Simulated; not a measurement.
# Fe2Nb2O8, PBE: a self-consistent calculation at fixed positions

Program: an electronic-structure code (development build), plane waves with its own PAW datasets. The cell is disordered. It was generated, and needn't be a real material.

## Input

Lengths are in Å, energies in eV and positions fractional. Keys for the starting density, mixing and convergence are left out.

```yaml
crystal:
  lattice:
    - [5.114504, -1.005702, 0.123444]
    - [-0.714288, 6.542343, -0.689358]
    - [0.656761, 0.217262, 4.168198]
  atoms:
    - { symbol: Fe, position: [0.022507, 0.764731, 0.809541] }
    - { symbol: Fe, position: [0.986281, 0.05603, 0.271249] }
    - { symbol: Nb, position: [0.654068, 0.379292, 0.623225] }
    - { symbol: Nb, position: [0.422515, 0.852889, 0.231375] }
    - { symbol: O, position: [0.308674, 0.483126, 0.380117] }
    - { symbol: O, position: [0.024096, 0.43964, 0.174019] }
    - { symbol: O, position: [0.677081, 0.594049, 0.167933] }
    - { symbol: O, position: [0.254134, 0.081066, 0.635303] }
    - { symbol: O, position: [0.297203, 0.561554, 0.793099] }
    - { symbol: O, position: [0.404402, 0.272932, 0.155596] }
    - { symbol: O, position: [0.721704, 0.21599, 0.091316] }
    - { symbol: O, position: [0.164118, 0.285925, 0.874329] }
kpoints:
  mp_grid: { grid: [4, 3, 4], shift: [0.5, 0.0, 0.0] }
magnetization:
  spin_polarized: false
scf:
  occupations: { method: fermi_dirac }
  lower_state_search: "off"
hamiltonian:
  pseudopotentials: { kind: paw }
  xc: pbe
basis:
  ecutwfc: 420
```

## Result

- Free energy: -22575.8026 eV per cell, -1881.3169 eV per atom (its zero depends on the PAW datasets)
- Energy extrapolated to zero smearing: -22575.5751 eV per cell
- Valence electrons: 106
- k-points at the start of the run: 24
- Spin: not polarised

Electrons near each atom are the smooth valence density's integral over a sphere (radii in Å: Fe 1.40, Nb 1.40, O 0.95). The spheres may overlap, only waves up to 11 Å⁻¹ are summed, and the values aren't ionic charges.

| Atom | Electrons |
|---|---|
| Fe 1 | 15.36 |
| Fe 2 | 15.34 |
| Nb 3 | 10.81 |
| Nb 4 | 10.85 |
| O 5 | 5.44 |
| O 6 | 5.43 |
| O 7 | 5.47 |
| O 8 | 5.51 |
| O 9 | 5.45 |
| O 10 | 5.49 |
| O 11 | 5.50 |
| O 12 | 5.44 |

Long-wave Fourier components of the smooth valence density, as its integral over the cell times exp(-iG·r), in electrons:

| h k l | d, Å | Re | Im |
|---|---|---|---|
| 0 1 0 | 6.313 | -2.69 | -5.66 |
| 1 0 0 | 4.917 | 10.1 | -10.9 |
| 1 -1 0 | 4.583 | 8.16 | -8.05 |
| 0 0 1 | 4.166 | 7.58 | -10.5 |
| 0 1 -1 | 3.510 | 7.10 | 13.1 |
| 1 0 1 | 3.449 | 11.9 | 6.42 |
| 0 1 1 | 3.445 | -9.68 | -7.45 |
| 1 1 0 | 3.424 | 15.3 | 2.48 |
| 1 -1 1 | 3.356 | 16.7 | -1.61 |
| 0 2 0 | 3.156 | -1.65 | 2.40 |
| 1 -2 0 | 3.100 | 0.13 | 6.43 |
| 1 0 -1 | 2.963 | -0.56 | -3.95 |
| 1 -1 -1 | 2.867 | -22.6 | 4.94 |
| 1 1 1 | 2.778 | -21.0 | 2.76 |

This state isn't known to be the ground state.
